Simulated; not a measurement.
# Ir3ScB, r2SCAN: a self-consistent calculation at fixed positions

Program: an electronic-structure code (development build), plane waves with its own PAW datasets. The cell is disordered. It was generated, and needn't be a real material.

## Input

Lengths are in Å, energies in eV and positions fractional. Keys for the starting density, mixing and convergence are left out.

```yaml
crystal:
  lattice:
    - [3.301093, -0.867253, -0.415861]
    - [0.797231, 4.685834, 0.249442]
    - [0.147748, -0.652902, 4.246851]
  atoms:
    - { symbol: Ir, position: [0.541013, 0.569827, 0.156565] }
    - { symbol: Ir, position: [0.8051, 0.121559, 0.048646] }
    - { symbol: Ir, position: [0.099673, 0.859264, 0.4267] }
    - { symbol: Sc, position: [0.165613, 0.381952, 0.627953] }
    - { symbol: B, position: [0.270747, 0.884833, 0.906478] }
kpoints:
  mp_grid: { grid: [5, 4, 4], shift: [0.5, 0.5, 0.0] }
magnetization:
  spin_polarized: false
scf:
  occupations: { method: fermi_dirac }
  lower_state_search: "off"
hamiltonian:
  pseudopotentials: { kind: paw }
  xc: r2scan
basis:
  ecutwfc: 500
```

## Result

- Free energy: -38142.7244 eV per cell, -7628.5449 eV per atom (its zero depends on the PAW datasets)
- Energy extrapolated to zero smearing: -38142.6684 eV per cell
- Valence electrons: 65
- k-points at the start of the run: 40
- Spin: not polarised

Electrons near each atom are the smooth valence density's integral over a sphere (radii in Å: Ir 1.40, Sc 1.40, B 1.15). The spheres may overlap, only waves up to 11 Å⁻¹ are summed, and the values aren't ionic charges.

| Atom | Electrons |
|---|---|
| Ir 1 | 16.55 |
| Ir 2 | 16.55 |
| Ir 3 | 16.65 |
| Sc 4 | 10.07 |
| B 5 | 3.28 |

Long-wave Fourier components of the smooth valence density, as its integral over the cell times exp(-iG·r), in electrons:

| h k l | d, Å | Re | Im |
|---|---|---|---|
| 0 1 0 | 4.716 | 1.44 | 2.55 |
| 0 0 1 | 4.274 | 3.96 | -13.4 |
| 1 0 0 | 3.418 | 5.41 | -0.96 |
| 0 1 -1 | 3.332 | -7.76 | -8.04 |
| 0 1 1 | 3.024 | 7.77 | -7.75 |
| 1 -1 0 | 2.907 | 6.47 | 6.20 |
| 1 0 -1 | 2.747 | -17.2 | 11.6 |
| 1 1 0 | 2.646 | 18.1 | 1.26 |
| 1 0 1 | 2.598 | -4.05 | 20.7 |
| 1 -1 1 | 2.416 | -3.94 | 5.28 |
| 1 -1 -1 | 2.392 | 2.93 | 15.4 |
| 0 2 0 | 2.358 | 4.12 | -0.22 |
| 1 1 -1 | 2.356 | 9.56 | 10.3 |
| 1 1 1 | 2.156 | 3.48 | -14.1 |

This state isn't known to be the ground state.
